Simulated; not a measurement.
# MoGaHSi, HSE06: a self-consistent calculation at fixed positions

Program: an electronic-structure code (development build), plane waves with its own PAW datasets. The cell is a known structure type with other elements put in, then strained and with its atoms displaced. It was generated, and needn't be a real material.

## Input

Lengths are in Å, energies in eV and positions fractional. Keys for the starting density, mixing and convergence are left out.

```yaml
crystal:
  lattice:
    - [1.9447, 3.380479, -0.001025]
    - [-1.957788, 3.388036, 0.006629]
    - [-0.009143, 0.003865, 4.675612]
  atoms:
    - { symbol: Mo, position: [0.007753, 0.007853, 0.006535], spin: 2.0 }
    - { symbol: Ga, position: [0.691103, 0.677116, 0.56274], spin: 0.0 }
    - { symbol: H, position: [0.674093, 0.664992, 0.913052], spin: 0.0 }
    - { symbol: Si, position: [0.342616, 0.295678, 0.477132], spin: 0.0 }
kpoints:
  mp_grid: { grid: [3, 3, 2], shift: [0, 0, 0] }
magnetization:
  spin_polarized: true
scf:
  occupations: { method: fermi_dirac }
hamiltonian:
  pseudopotentials: { kind: paw }
  xc: hse06
basis:
  ecutwfc: 420
```

## Result

The hybrid ran on the mesh above. Its free energy and density were then corrected to a 5×5×4 mesh, by adding the change that a PBE run showed between the two meshes.

- Free energy: -9389.6181 eV per cell, -2347.4045 eV per atom (its zero depends on the PAW datasets)
- Valence electrons: 32
- k-points at the start of the run: 10
- Spin: collinear
- Total spin moment of the cell: about 4.0 μB

Electrons near each atom are the smooth valence density's integral over a sphere (radii in Å: Mo 1.40, Ga 1.40, H 0.66, Si 1.40). The spheres may overlap, only waves up to 11 Å⁻¹ are summed, and the values aren't ionic charges. The spin moments are the program's own, from other spheres that don't overlap.

| Atom | Electrons | Spin moment, μB |
|---|---|---|
| Mo 1 | 12.21 | 2.34 |
| Ga 2 | 12.66 | 0.01 |
| H 3 | 0.66 | -0.05 |
| Si 4 | 3.62 | -0.03 |

Long-wave Fourier components of the smooth valence density, as its integral over the cell times exp(-iG·r), in electrons:

| h k l | d, Å | Re | Im |
|---|---|---|---|
| 0 0 1 | 4.676 | -1.14 | 3.84 |
| 0 1 0 | 3.386 | 3.56 | 7.43 |
| 1 1 0 | 3.384 | 0.66 | -7.48 |
| 1 0 0 | 3.375 | 3.95 | 8.01 |
| 0 1 1 | 2.748 | 7.09 | -8.18 |
| 1 1 1 | 2.744 | 15.4 | 1.50 |
| 1 0 -1 | 2.740 | 13.5 | -5.09 |
| 1 1 -1 | 2.739 | 9.87 | 6.74 |
| 0 1 -1 | 2.737 | 13.8 | -4.42 |
| 1 0 1 | 2.733 | 6.56 | -8.19 |
| 0 0 2 | 2.338 | 11.8 | -5.47 |
| 1 2 0 | 1.956 | 11.1 | -2.57 |
| 1 -1 0 | 1.951 | 11.2 | -0.57 |
| 2 1 0 | 1.950 | 10.9 | -3.13 |

This state isn't known to be the ground state.
